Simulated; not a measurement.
# Te, r2SCAN: a self-consistent calculation at fixed positions

Program: an electronic-structure code (development build), plane waves with its own PAW datasets. The system is an isolated atom, molecule or cluster in a periodic box.

## Input

Lengths are in Å, energies in eV and positions fractional. Keys for the starting density, mixing and convergence are left out.

```yaml
crystal:
  lattice:
    - [11.784444, 0.0, 0.0]
    - [0.0, 9.654501, 0.0]
    - [0.0, 0.0, 10.347497]
  atoms:
    - { symbol: Te, position: [0.179981, 0.751032, 0.472161] }
kpoints:
  mp_grid: { grid: [1, 1, 1], shift: [0.0, 0.0, 0.0] }
magnetization:
  spin_polarized: false
scf:
  occupations: { method: fermi_dirac, width: 0.0723 }
  lower_state_search: "off"
hamiltonian:
  pseudopotentials: { kind: paw }
  xc: r2scan
basis:
  ecutwfc: 500
```

## Result

- Free energy: -6991.6603 eV per cell, -6991.6603 eV per atom (its zero depends on the PAW datasets)
- Energy extrapolated to zero smearing: -6991.5223 eV per cell
- Valence electrons: 16
- k-points at the start of the run: 1
- Spin: not polarised

Electrons near each atom are the smooth valence density's integral over a sphere (radii in Å: Te 1.40). The spheres may overlap, only waves up to 11 Å⁻¹ are summed, and the values aren't ionic charges.

| Atom | Electrons |
|---|---|
| Te 1 | 13.81 |

Long-wave Fourier components of the smooth valence density, as its integral over the cell times exp(-iG·r), in electrons:

| h k l | d, Å | Re | Im |
|---|---|---|---|
| 1 0 0 | 11.784 | 6.52 | -13.9 |
| 0 0 1 | 10.348 | -14.9 | -2.63 |
| 0 1 0 | 9.655 | 0.10 | 15.0 |
| 1 0 1 | 7.776 | -8.36 | 11.8 |
| 1 0 -1 | 7.776 | -3.80 | 14.0 |
| 1 1 0 | 7.468 | 13.1 | 6.04 |
| 1 -1 0 | 7.468 | -13.0 | -6.21 |
| 0 1 1 | 7.059 | 2.38 | -14.0 |
| 0 1 -1 | 7.059 | -2.57 | -14.0 |
| 1 1 1 | 6.056 | -11.2 | -7.81 |
| 1 1 -1 | 6.056 | -13.2 | -3.49 |
| 1 -1 1 | 6.056 | 11.1 | 7.96 |
| 1 -1 -1 | 6.056 | 13.2 | 3.66 |
| 2 0 0 | 5.892 | -8.63 | -10.4 |

This state isn't known to be the ground state.
